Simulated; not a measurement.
# Ba4Mn8O11, r2SCAN: a self-consistent calculation at fixed positions

Program: an electronic-structure code (development build), plane waves with its own PAW datasets. The cell is a crystal's, with a point defect. It was generated, and needn't be a real material.

## Input

Lengths are in Å, energies in eV and positions fractional. Keys for the starting density, mixing and convergence are left out.

```yaml
crystal:
  lattice:
    - [0.009347, 0.001153, 7.262102]
    - [5.598125, -6.712355, 1.821672]
    - [5.600813, 2.240077, 1.823096]
  atoms:
    - { symbol: Ba, position: [0.251746, 0.994429, 0.998952] }
    - { symbol: Ba, position: [0.263534, 0.504133, 0.497508] }
    - { symbol: Ba, position: [0.74223, 0.999787, 0.009538] }
    - { symbol: Ba, position: [0.741068, 0.493121, 0.496129] }
    - { symbol: Mn, position: [0.400147, 0.342429, 0.032734] }
    - { symbol: Mn, position: [0.395071, 0.843637, 0.54492] }
    - { symbol: Mn, position: [0.902786, 0.336941, 0.03999] }
    - { symbol: Mn, position: [0.902537, 0.842006, 0.538786] }
    - { symbol: Mn, position: [0.083844, 0.164307, 0.468866] }
    - { symbol: Mn, position: [0.093499, 0.649628, 0.973521] }
    - { symbol: Mn, position: [0.594686, 0.159436, 0.488348] }
    - { symbol: Mn, position: [0.594319, 0.661242, 0.968733] }
    - { symbol: O, position: [0.409101, 0.101114, 0.311396] }
    - { symbol: O, position: [0.395627, 0.602474, 0.808663] }
    - { symbol: O, position: [0.901948, 0.102169, 0.325314] }
    - { symbol: O, position: [0.884243, 0.599693, 0.81619] }
    - { symbol: O, position: [0.097039, 0.898637, 0.710192] }
    - { symbol: O, position: [0.586377, 0.397947, 0.199304] }
    - { symbol: O, position: [0.606541, 0.900275, 0.700756] }
    - { symbol: O, position: [0.990231, 0.251501, 0.760654] }
    - { symbol: O, position: [0.995361, 0.747299, 0.255668] }
    - { symbol: O, position: [0.49148, 0.251649, 0.741799] }
    - { symbol: O, position: [0.514046, 0.749195, 0.253797] }
kpoints:
  mp_grid: { grid: [3, 2, 3], shift: [0.5, 0.5, 0.5] }
magnetization:
  spin_polarized: false
scf:
  occupations: { method: cold, width: 0.2996 }
  lower_state_search: "off"
hamiltonian:
  pseudopotentials: { kind: paw }
  xc: r2scan
basis:
  ecutwfc: 500
```

## Result

- Free energy: -61333.9197 eV per cell, -2666.6922 eV per atom (its zero depends on the PAW datasets)
- Energy extrapolated to zero smearing: -61333.9085 eV per cell
- Valence electrons: 226
- k-points at the start of the run: 9
- Spin: not polarised

Electrons near each atom are the smooth valence density's integral over a sphere (radii in Å: Ba 1.40, Mn 1.40, O 0.95). The spheres may overlap, only waves up to 11 Å⁻¹ are summed, and the values aren't ionic charges.

| Atom | Electrons |
|---|---|
| Ba 1 | 7.36 |
| Ba 2 | 7.38 |
| Ba 3 | 7.37 |
| Ba 4 | 7.38 |
| Mn 5 | 14.10 |
| Mn 6 | 14.16 |
| Mn 7 | 14.13 |
| Mn 8 | 14.19 |
| Mn 9 | 14.14 |
| Mn 10 | 14.12 |
| Mn 11 | 14.36 |
| Mn 12 | 14.25 |
| O 13 | 5.57 |
| O 14 | 5.59 |
| O 15 | 5.60 |
| O 16 | 5.58 |
| O 17 | 5.58 |
| O 18 | 5.59 |
| O 19 | 5.60 |
| O 20 | 5.59 |
| O 21 | 5.58 |
| O 22 | 5.63 |
| O 23 | 5.60 |

Long-wave Fourier components of the smooth valence density, as its integral over the cell times exp(-iG·r), in electrons:

| h k l | d, Å | Re | Im |
|---|---|---|---|
| 0 1 0 | 8.311 | 3.92 | 2.53 |
| 1 0 0 | 6.903 | -5.54 | 4.57 |
| 0 0 1 | 5.734 | -1.82 | 6.94 |
| 1 1 0 | 5.639 | 6.28 | 0.68 |
| 0 1 1 | 5.598 | -56.3 | 2.00 |
| 1 1 1 | 5.212 | -2.06 | -5.16 |
| 1 0 1 | 5.042 | 2.18 | 2.02 |
| 1 -1 0 | 5.033 | 1.84 | -3.01 |
| 0 1 -1 | 4.157 | -24.4 | 3.70 |
| 0 2 0 | 4.155 | -28.2 | -4.17 |
| 0 2 1 | 4.004 | -3.98 | -0.33 |
| 1 2 1 | 3.976 | -3.96 | 3.21 |
| 1 0 -1 | 3.970 | -3.77 | -2.22 |
| 1 -1 -1 | 3.807 | 3.92 | 1.80 |

This state isn't known to be the ground state.
